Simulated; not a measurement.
# Na15Cl16, r2SCAN: a self-consistent calculation at fixed positions

Program: an electronic-structure code (development build), plane waves with its own PAW datasets. The cell is a crystal's, with a point defect. It was generated, and needn't be a real material.

## Input

Lengths are in Å, energies in eV and positions fractional. Keys for the starting density, mixing and convergence are left out.

```yaml
crystal:
  lattice:
    - [-5.62721775, 5.62721775, 5.62721775]
    - [5.62721775, -5.62721775, 5.62721775]
    - [5.62721775, 5.62721775, -5.62721775]
  atoms:
    - { symbol: Na, position: [0.0, 0.25, 0.75] }
    - { symbol: Na, position: [0.0, 0.5, 0.5] }
    - { symbol: Na, position: [0.0, 0.75, 0.25] }
    - { symbol: Na, position: [0.25, 0.0, 0.75] }
    - { symbol: Na, position: [0.25, 0.25, 0.5] }
    - { symbol: Na, position: [0.25, 0.5, 0.25] }
    - { symbol: Na, position: [0.25, 0.75, 0.0] }
    - { symbol: Na, position: [0.5, 0.0, 0.5] }
    - { symbol: Na, position: [0.5, 0.25, 0.25] }
    - { symbol: Na, position: [0.5, 0.5, 0.0] }
    - { symbol: Na, position: [0.5, 0.75, 0.75] }
    - { symbol: Na, position: [0.75, 0.0, 0.25] }
    - { symbol: Na, position: [0.75, 0.25, 0.0] }
    - { symbol: Na, position: [0.75, 0.5, 0.75] }
    - { symbol: Na, position: [0.75, 0.75, 0.5] }
    - { symbol: Cl, position: [0.5, 0.5, 0.5] }
    - { symbol: Cl, position: [0.5, 0.75, 0.25] }
    - { symbol: Cl, position: [0.5, 0.0, 0.0] }
    - { symbol: Cl, position: [0.5, 0.25, 0.75] }
    - { symbol: Cl, position: [0.75, 0.5, 0.25] }
    - { symbol: Cl, position: [0.752856807, 0.752856807, 0.0], spin: 0.1667 }
    - { symbol: Cl, position: [0.752856807, 0.0, 0.752856807], spin: 0.1667 }
    - { symbol: Cl, position: [0.75, 0.25, 0.5] }
    - { symbol: Cl, position: [0.0, 0.5, 0.0] }
    - { symbol: Cl, position: [0.0, 0.752856807, 0.752856807], spin: 0.1667 }
    - { symbol: Cl, position: [0.0, 0.0, 0.5] }
    - { symbol: Cl, position: [0.0, 0.247143193, 0.247143193], spin: 0.1667 }
    - { symbol: Cl, position: [0.25, 0.5, 0.75] }
    - { symbol: Cl, position: [0.25, 0.75, 0.5] }
    - { symbol: Cl, position: [0.247143193, 0.0, 0.247143193], spin: 0.1667 }
    - { symbol: Cl, position: [0.247143193, 0.247143193, 0.0], spin: 0.1667 }
kpoints:
  mp_grid: { grid: [3, 3, 3], shift: [0.5, 0.5, 0.5] }
magnetization:
  spin_polarized: true
scf:
  occupations: { method: fermi_dirac }
hamiltonian:
  pseudopotentials: { kind: paw }
  xc: r2scan
basis:
  ecutwfc: 500
```

## Result

- Free energy: -39727.1720 eV per cell, -1281.5217 eV per atom (its zero depends on the PAW datasets)
- Energy extrapolated to zero smearing: -39726.9862 eV per cell
- Valence electrons: 247
- k-points at the start of the run: 4
- Spin: collinear, with every site's spin moment under 0.01 μB

Electrons near each atom are the smooth valence density's integral over a sphere (radii in Å: Na 1.40, Cl 1.28). The spheres may overlap, only waves up to 11 Å⁻¹ are summed, and the values aren't ionic charges.

| Atom | Electrons |
|---|---|
| Na 1 | 8.25 |
| Na 2 | 8.25 |
| Na 3 | 8.25 |
| Na 4 | 8.25 |
| Na 5 | 8.25 |
| Na 6 | 8.25 |
| Na 7 | 8.25 |
| Na 8 | 8.25 |
| Na 9 | 8.25 |
| Na 10 | 8.25 |
| Na 11 | 8.25 |
| Na 12 | 8.25 |
| Na 13 | 8.25 |
| Na 14 | 8.25 |
| Na 15 | 8.25 |
| Cl 16 | 6.25 |
| Cl 17 | 6.25 |
| Cl 18 | 6.25 |
| Cl 19 | 6.25 |
| Cl 20 | 6.25 |
| Cl 21 | 6.20 |
| Cl 22 | 6.20 |
| Cl 23 | 6.25 |
| Cl 24 | 6.25 |
| Cl 25 | 6.20 |
| Cl 26 | 6.25 |
| Cl 27 | 6.20 |
| Cl 28 | 6.25 |
| Cl 29 | 6.25 |
| Cl 30 | 6.20 |
| Cl 31 | 6.20 |

Long-wave Fourier components of the smooth valence density, as its integral over the cell times exp(-iG·r), in electrons:

| h k l | d, Å | Re | Im |
|---|---|---|---|
| 0 0 1 | 7.958 | -7.85 | 0.00 |
| 0 1 0 | 7.958 | -7.85 | 0.00 |
| 0 1 -1 | 7.958 | -7.85 | 0.00 |
| 1 0 0 | 7.958 | -7.85 | 0.00 |
| 1 0 -1 | 7.958 | -7.85 | 0.00 |
| 1 -1 0 | 7.958 | -7.85 | 0.00 |
| 1 1 -1 | 5.627 | -7.88 | 0.00 |
| 1 -1 1 | 5.627 | -7.88 | 0.00 |
| 1 -1 -1 | 5.627 | -7.88 | 0.00 |
| 0 1 1 | 4.595 | -7.18 | 0.00 |
| 0 1 -2 | 4.595 | -7.18 | 0.00 |
| 0 2 -1 | 4.595 | -7.18 | 0.00 |
| 1 0 1 | 4.595 | -7.18 | 0.00 |
| 1 1 0 | 4.595 | -7.18 | 0.00 |

This state isn't known to be the ground state.
